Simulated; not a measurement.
# Ge4Pt2Fe4, LDA: a self-consistent calculation at fixed positions

Program: an electronic-structure code (development build), plane waves with its own PAW datasets. The cell is a known structure type with other elements put in, at an estimated volume. It was generated, and needn't be a real material.

## Input

Lengths are in Å, energies in eV and positions fractional. Keys for the starting density, mixing and convergence are left out.

```yaml
crystal:
  lattice:
    - [4.97975095, 0.0, 0.0]
    - [0.0, 3.97139715, 0.0]
    - [0.0, 0.0, 6.77938456]
  atoms:
    - { symbol: Ge, position: [0.25, 0.5, 0.803] }
    - { symbol: Ge, position: [0.75, 0.5, 0.197] }
    - { symbol: Pt, position: [0.0, 0.0, 0.0] }
    - { symbol: Pt, position: [0.5, 0.0, 0.0] }
    - { symbol: Fe, position: [0.25, 0.5, 0.154], spin: 4.0 }
    - { symbol: Fe, position: [0.75, 0.5, 0.846], spin: -4.0 }
    - { symbol: Fe, position: [0.0, 0.5, 0.5], spin: 4.0 }
    - { symbol: Fe, position: [0.5, 0.5, 0.5], spin: -4.0 }
    - { symbol: Ge, position: [0.25, 0.0, 0.374] }
    - { symbol: Ge, position: [0.75, 0.0, 0.626] }
kpoints:
  mp_grid: { grid: [4, 5, 3], shift: [0.5, 0.5, 0.5] }
magnetization:
  spin_polarized: true
scf:
  occupations: { method: fermi_dirac }
hamiltonian:
  pseudopotentials: { kind: paw }
  xc: lda
basis:
  ecutwfc: 420
```

## Result

- Free energy: -59034.7123 eV per cell, -5903.4712 eV per atom (its zero depends on the PAW datasets)
- Energy extrapolated to zero smearing: -59034.5625 eV per cell
- Valence electrons: 156
- k-points at the start of the run: 18
- Spin: collinear
- Total spin moment of the cell: about 2.3 μB

Electrons near each atom are the smooth valence density's integral over a sphere (radii in Å: Ge 1.40, Pt 1.40, Fe 1.40). The spheres may overlap, only waves up to 11 Å⁻¹ are summed, and the values aren't ionic charges. The spin moments are the program's own, from other spheres that don't overlap.

| Atom | Electrons | Spin moment, μB |
|---|---|---|
| Ge 1 | 13.38 | -0.01 |
| Ge 2 | 13.37 | -0.02 |
| Pt 3 | 17.46 | 0.00 |
| Pt 4 | 17.46 | 0.00 |
| Fe 5 | 16.32 | 1.16 |
| Fe 6 | 16.32 | -0.98 |
| Fe 7 | 16.21 | 1.10 |
| Fe 8 | 16.21 | 1.10 |
| Ge 9 | 13.18 | -0.03 |
| Ge 10 | 13.19 | -0.01 |

Long-wave Fourier components of the smooth valence density, as its integral over the cell times exp(-iG·r), in electrons:

| h k l | d, Å | Re | Im |
|---|---|---|---|
| 0 0 1 | 6.779 | 9.82 | 0.00 |
| 1 0 1 | 4.013 | -16.5 | 0.00 |
| 1 0 -1 | 4.013 | 16.5 | 0.00 |
| 0 1 0 | 3.971 | -25.7 | 0.00 |
| 0 1 1 | 3.427 | 13.6 | 0.00 |
| 0 1 -1 | 3.427 | 13.6 | 0.00 |
| 0 0 2 | 3.390 | 23.3 | 0.01 |
| 1 1 1 | 2.823 | -12.6 | 0.00 |
| 1 1 -1 | 2.823 | 12.6 | 0.00 |
| 1 -1 1 | 2.823 | -12.6 | 0.00 |
| 1 -1 -1 | 2.823 | 12.6 | 0.00 |
| 1 0 2 | 2.802 | 9.41 | 0.00 |
| 1 0 -2 | 2.802 | -9.41 | 0.00 |
| 0 1 2 | 2.578 | 18.7 | -0.01 |

This state isn't known to be the ground state.
